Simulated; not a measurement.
# Sr3AuIn3Ge2, r2SCAN: a self-consistent calculation at fixed positions

Program: an electronic-structure code (development build), plane waves with its own PAW datasets. The cell is a known structure type with other elements put in, then strained and with its atoms displaced. It was generated, and needn't be a real material.

## Input

Lengths are in Å, energies in eV and positions fractional. Keys for the starting density, mixing and convergence are left out.

```yaml
crystal:
  lattice:
    - [7.755159, -0.000494, -0.000802]
    - [-3.878008, 6.715354, -0.000675]
    - [-0.000485, -0.000751, 4.684596]
  atoms:
    - { symbol: Sr, position: [0.42047, 0.003578, 0.499457] }
    - { symbol: Sr, position: [0.58134, 0.580214, 0.501142] }
    - { symbol: Sr, position: [0.99873, 0.432596, 0.501881] }
    - { symbol: Au, position: [0.014664, 0.997484, 0.51332] }
    - { symbol: In, position: [0.757638, 0.006569, 0.990447] }
    - { symbol: In, position: [0.263788, 0.262526, 0.995801] }
    - { symbol: In, position: [0.004625, 0.751493, 0.991699] }
    - { symbol: Ge, position: [0.337004, 0.669329, 0.996604] }
    - { symbol: Ge, position: [0.677473, 0.341527, 0.985315] }
kpoints:
  mp_grid: { grid: [3, 3, 4], shift: [0.0, 0.0, 0.0] }
magnetization:
  spin_polarized: false
scf:
  occupations: { method: methfessel_paxton, width: 0.0139 }
  lower_state_search: "off"
hamiltonian:
  pseudopotentials: { kind: paw }
  xc: r2scan
basis:
  ecutwfc: 500
```

## Result

- Free energy: -49275.8831 eV per cell, -5475.0981 eV per atom (its zero depends on the PAW datasets)
- Energy extrapolated to zero smearing: -49275.8831 eV per cell
- Valence electrons: 116
- k-points at the start of the run: 19
- Spin: not polarised

Electrons near each atom are the smooth valence density's integral over a sphere (radii in Å: Sr 1.40, Au 1.40, In 1.40, Ge 1.40). The spheres may overlap, only waves up to 11 Å⁻¹ are summed, and the values aren't ionic charges.

| Atom | Electrons |
|---|---|
| Sr 1 | 8.04 |
| Sr 2 | 8.04 |
| Sr 3 | 8.05 |
| Au 4 | 17.80 |
| In 5 | 11.38 |
| In 6 | 11.40 |
| In 7 | 11.41 |
| Ge 8 | 12.90 |
| Ge 9 | 12.92 |

Long-wave Fourier components of the smooth valence density, as its integral over the cell times exp(-iG·r), in electrons:

| h k l | d, Å | Re | Im |
|---|---|---|---|
| 1 -1 0 | 6.716 | 8.97 | -2.63 |
| 1 0 0 | 6.715 | 9.59 | -1.18 |
| 0 1 0 | 6.715 | 8.09 | 0.70 |
| 0 0 1 | 4.685 | 17.9 | 4.14 |
| 2 -1 0 | 3.878 | 18.1 | -11.5 |
| 1 -2 0 | 3.877 | 19.9 | 6.82 |
| 1 1 0 | 3.877 | 20.9 | 6.69 |
| 1 0 -1 | 3.843 | -10.5 | 0.26 |
| 0 1 -1 | 3.843 | -12.7 | -1.36 |
| 1 -1 -1 | 3.842 | -12.2 | 1.45 |
| 1 -1 1 | 3.842 | -10.8 | 2.97 |
| 1 0 1 | 3.841 | -12.3 | 2.51 |
| 0 1 1 | 3.841 | -11.9 | 0.47 |
| 2 -2 0 | 3.358 | 5.34 | -1.64 |

This state isn't known to be the ground state.
